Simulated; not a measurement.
# CaMg2Sb2, PBE: a self-consistent calculation at fixed positions

Program: an electronic-structure code (development build), plane waves with its own PAW datasets. The cell matches entry 7221200 of the Crystallography Open Database, at 0.971 times its volume per atom.

## Input

Lengths are in Å, energies in eV and positions fractional. Keys for the starting density, mixing and convergence are left out.

```yaml
crystal:
  lattice:
    - [4.614704, 0.0, 0.0]
    - [-2.307352, 3.996452, 0.0]
    - [0.0, 0.0, 7.506321]
  atoms:
    - { symbol: Ca, position: [0.0, 0.0, 0.0] }
    - { symbol: Mg, position: [0.3333, 0.6667, 0.6315] }
    - { symbol: Mg, position: [0.6667, 0.3333, 0.3685] }
    - { symbol: Sb, position: [0.3333, 0.6667, 0.246] }
    - { symbol: Sb, position: [0.6667, 0.3333, 0.754] }
kpoints:
  mp_grid: { grid: [5, 5, 3], shift: [0.0, 0.0, 0.0] }
magnetization:
  spin_polarized: false
scf:
  occupations: { method: fermi_dirac }
  lower_state_search: "off"
hamiltonian:
  pseudopotentials: { kind: paw }
  xc: pbe
basis:
  ecutwfc: 420
```

## Result

- Free energy: -18637.0107 eV per cell, -3727.4021 eV per atom (its zero depends on the PAW datasets)
- Energy extrapolated to zero smearing: -18637.0100 eV per cell
- Valence electrons: 60
- k-points at the start of the run: 24
- Spin: not polarised

Electrons near each atom are the smooth valence density's integral over a sphere (radii in Å: Ca 1.40, Mg 1.40, Sb 1.40). The spheres may overlap, only waves up to 11 Å⁻¹ are summed, and the values aren't ionic charges.

| Atom | Electrons |
|---|---|
| Ca 1 | 8.40 |
| Mg 2 | 8.93 |
| Mg 3 | 8.93 |
| Sb 4 | 13.30 |
| Sb 5 | 13.30 |

Long-wave Fourier components of the smooth valence density, as its integral over the cell times exp(-iG·r), in electrons:

| h k l | d, Å | Re | Im |
|---|---|---|---|
| 0 0 1 | 7.506 | -3.02 | 0.00 |
| 0 1 0 | 3.997 | -12.1 | 0.00 |
| 1 0 0 | 3.997 | -12.1 | 0.00 |
| 1 -1 0 | 3.997 | -12.1 | 0.00 |
| 0 0 2 | 3.753 | -15.8 | 0.00 |
| 0 1 1 | 3.528 | 19.1 | 0.00 |
| 0 1 -1 | 3.528 | 3.24 | 0.00 |
| 1 0 1 | 3.528 | 3.24 | 0.00 |
| 1 0 -1 | 3.528 | 19.1 | 0.00 |
| 1 -1 1 | 3.528 | 19.1 | 0.00 |
| 1 -1 -1 | 3.528 | 3.25 | 0.00 |
| 0 1 2 | 2.736 | 26.3 | 0.00 |
| 0 1 -2 | 2.736 | 1.48 | 0.00 |
| 1 0 2 | 2.736 | 1.48 | 0.00 |

This state isn't known to be the ground state.
